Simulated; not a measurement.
# Mo2Al2B2Be, a composed functional: a self-consistent calculation at fixed positions

Program: an electronic-structure code (development build), plane waves with its own PAW datasets. The cell is a crystal's, with a point defect. It was generated, and needn't be a real material.

## Input

Lengths are in Å, energies in eV and positions fractional. Keys for the starting density, mixing and convergence are left out.

```yaml
crystal:
  lattice:
    - [3.325017, -0.000956, -0.004064]
    - [1.66459, -7.243783, -0.031264]
    - [0.003925, -0.012968, -3.191704]
  atoms:
    - { symbol: Mo, position: [0.106539, 0.828559, 0.747152] }
    - { symbol: Mo, position: [0.896247, 0.18056, 0.224274] }
    - { symbol: Al, position: [0.288082, 0.39983, 0.771342] }
    - { symbol: Al, position: [0.7055, 0.606365, 0.249085] }
    - { symbol: B, position: [0.48682, 0.068971, 0.742564] }
    - { symbol: B, position: [0.54586, 0.928777, 0.271783] }
    - { symbol: Be, position: [0.783906, 0.424077, 0.650596] }
kpoints:
  mp_grid: { grid: [6, 3, 6], shift: [0.0, 0.5, 0.5] }
magnetization:
  spin_polarized: false
scf:
  occupations: { method: fermi_dirac, width: 0.1278 }
  lower_state_search: "off"
hamiltonian:
  pseudopotentials: { kind: paw }
  xc: { exchange: r2scan, correlation: pbe }
basis:
  ecutwfc: 500
```

## Result

- Free energy: -11416.9325 eV per cell, -1630.9904 eV per atom (its zero depends on the PAW datasets)
- Energy extrapolated to zero smearing: -11416.8488 eV per cell
- Valence electrons: 42
- k-points at the start of the run: 54
- Spin: not polarised

Electrons near each atom are the smooth valence density's integral over a sphere (radii in Å: Mo 1.40, Al 1.40, B 1.15, Be 1.31). The spheres may overlap, only waves up to 11 Å⁻¹ are summed, and the values aren't ionic charges.

| Atom | Electrons |
|---|---|
| Mo 1 | 12.76 |
| Mo 2 | 12.84 |
| Al 3 | 3.14 |
| Al 4 | 2.67 |
| B 5 | 3.07 |
| B 6 | 3.07 |
| Be 7 | 3.54 |

Long-wave Fourier components of the smooth valence density, as its integral over the cell times exp(-iG·r), in electrons:

| h k l | d, Å | Re | Im |
|---|---|---|---|
| 0 1 0 | 7.243 | 10.7 | -1.02 |
| 0 2 0 | 3.622 | -7.54 | 1.61 |
| 1 1 0 | 3.241 | 11.8 | -1.17 |
| 1 0 0 | 3.240 | 9.97 | 1.11 |
| 0 0 1 | 3.192 | 0.42 | 0.88 |
| 0 1 1 | 2.929 | -10.7 | -1.25 |
| 0 1 -1 | 2.912 | 11.9 | -0.98 |
| 1 2 0 | 2.739 | -1.36 | 0.65 |
| 1 -1 0 | 2.738 | -4.56 | -0.34 |
| 0 3 0 | 2.414 | -11.1 | 0.59 |
| 0 2 1 | 2.404 | -9.21 | -0.28 |
| 0 2 -1 | 2.385 | 7.34 | -1.87 |
| 1 1 1 | 2.279 | -3.90 | 0.05 |
| 1 0 1 | 2.275 | 7.28 | 0.39 |

This state isn't known to be the ground state.
